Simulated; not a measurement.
# Hg4Cs2, a composed functional: a self-consistent calculation at fixed positions

Program: an electronic-structure code (development build), plane waves with its own PAW datasets. The cell is a known structure type with other elements put in, then strained and with its atoms displaced. It was generated, and needn't be a real material.

## Input

Lengths are in Å, energies in eV and positions fractional. Keys for the starting density, mixing and convergence are left out.

```yaml
crystal:
  lattice:
    - [-0.004393, 5.450094, -0.004872]
    - [4.309999, -2.732636, 4.661677]
    - [4.253519, 2.725739, -4.61357]
  atoms:
    - { symbol: Hg, position: [0.381006, 0.282185, 0.065193] }
    - { symbol: Hg, position: [0.353744, 0.913526, 0.71196] }
    - { symbol: Hg, position: [0.725535, 0.095374, 0.248565] }
    - { symbol: Hg, position: [0.612117, 0.720278, 0.912125] }
    - { symbol: Cs, position: [0.925023, 0.678503, 0.316336] }
    - { symbol: Cs, position: [0.064427, 0.299341, 0.699534] }
kpoints:
  mp_grid: { grid: [4, 3, 3], shift: [0.5, 0.5, 0.0] }
magnetization:
  spin_polarized: false
scf:
  occupations: { method: fermi_dirac }
  lower_state_search: "off"
hamiltonian:
  pseudopotentials: { kind: paw }
  xc: { exchange: r2scan, correlation: pbe }
basis:
  ecutwfc: 500
```

## Result

- Free energy: -66675.9382 eV per cell, -11112.6564 eV per atom (its zero depends on the PAW datasets)
- Energy extrapolated to zero smearing: -66675.8682 eV per cell
- Valence electrons: 98
- k-points at the start of the run: 18
- Spin: not polarised

Electrons near each atom are the smooth valence density's integral over a sphere (radii in Å: Hg 1.40, Cs 1.40). The spheres may overlap, only waves up to 11 Å⁻¹ are summed, and the values aren't ionic charges.

| Atom | Electrons |
|---|---|
| Hg 1 | 18.56 |
| Hg 2 | 18.55 |
| Hg 3 | 18.55 |
| Hg 4 | 18.56 |
| Cs 5 | 6.70 |
| Cs 6 | 6.70 |

Long-wave Fourier components of the smooth valence density, as its integral over the cell times exp(-iG·r), in electrons:

| h k l | d, Å | Re | Im |
|---|---|---|---|
| 0 1 0 | 6.326 | 18.2 | -1.14 |
| 0 0 1 | 6.255 | 22.7 | 1.99 |
| 1 -1 1 | 4.702 | 24.7 | 0.23 |
| 1 0 0 | 4.695 | -26.9 | 2.96 |
| 0 1 -1 | 4.635 | 15.4 | -3.84 |
| 1 -1 0 | 4.601 | 0.24 | 6.60 |
| 1 0 1 | 4.595 | 0.29 | -6.79 |
| 0 1 1 | 4.282 | -29.5 | -2.97 |
| 1 -2 1 | 3.278 | 29.6 | 1.39 |
| 1 1 0 | 3.270 | -14.2 | -1.95 |
| 1 -1 2 | 3.256 | 21.2 | -0.29 |
| 1 0 -1 | 3.253 | -36.0 | 8.53 |
| 1 -2 0 | 3.177 | -20.5 | 6.11 |
| 1 1 1 | 3.170 | 29.5 | -3.61 |

This state isn't known to be the ground state.
